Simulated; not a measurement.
# HoP2Mn2, PBE: a self-consistent calculation at fixed positions

Program: an electronic-structure code (development build), plane waves with its own PAW datasets. The cell is a known structure type with other elements put in, at an estimated volume. It was generated, and needn't be a real material.

## Input

Lengths are in Å, energies in eV and positions fractional. Keys for the starting density, mixing and convergence are left out.

```yaml
crystal:
  lattice:
    - [2.011511, 3.484035, 0.0]
    - [-2.011511, 3.484035, 0.0]
    - [0.0, 0.0, 6.8303]
  atoms:
    - { symbol: Ho, position: [0.0, 0.0, 0.0] }
    - { symbol: P, position: [0.3333, 0.3334, 0.26] }
    - { symbol: P, position: [0.6667, 0.6666, 0.74] }
    - { symbol: Mn, position: [0.3333, 0.3334, 0.62] }
    - { symbol: Mn, position: [0.6667, 0.6666, 0.38] }
kpoints:
  mp_grid: { grid: [5, 5, 3], shift: [0.0, 0.0, 0.5] }
magnetization:
  spin_polarized: false
scf:
  occupations: { method: fermi_dirac }
  lower_state_search: "off"
hamiltonian:
  pseudopotentials: { kind: paw }
  xc: pbe
basis:
  ecutwfc: 420
```

## Result

- Free energy: -20628.4836 eV per cell, -4125.6967 eV per atom (its zero depends on the PAW datasets)
- Energy extrapolated to zero smearing: -20628.0259 eV per cell
- Valence electrons: 61
- k-points at the start of the run: 24
- Spin: not polarised

Electrons near each atom are the smooth valence density's integral over a sphere (radii in Å: Ho 1.40, P 1.39, Mn 1.40). The spheres may overlap, only waves up to 11 Å⁻¹ are summed, and the values aren't ionic charges.

| Atom | Electrons |
|---|---|
| Ho 1 | 18.90 |
| P 2 | 4.64 |
| P 3 | 4.64 |
| Mn 4 | 14.40 |
| Mn 5 | 14.40 |

Long-wave Fourier components of the smooth valence density, as its integral over the cell times exp(-iG·r), in electrons:

| h k l | d, Å | Re | Im |
|---|---|---|---|
| 0 0 1 | 6.830 | -1.79 | 0.00 |
| 0 1 0 | 3.484 | 1.22 | 0.00 |
| 1 0 0 | 3.484 | 1.23 | 0.00 |
| 1 1 0 | 3.484 | 1.23 | 0.00 |
| 0 0 2 | 3.415 | 11.6 | 0.00 |
| 0 1 1 | 3.104 | 31.0 | 0.00 |
| 0 1 -1 | 3.104 | 12.4 | 0.00 |
| 1 0 1 | 3.104 | 31.0 | 0.00 |
| 1 0 -1 | 3.104 | 12.4 | 0.00 |
| 1 1 1 | 3.104 | 12.4 | 0.00 |
| 1 1 -1 | 3.104 | 31.0 | 0.00 |
| 0 1 2 | 2.439 | -3.23 | 0.00 |
| 0 1 -2 | 2.439 | 27.2 | 0.00 |
| 1 0 2 | 2.439 | -3.24 | 0.00 |

This state isn't known to be the ground state.
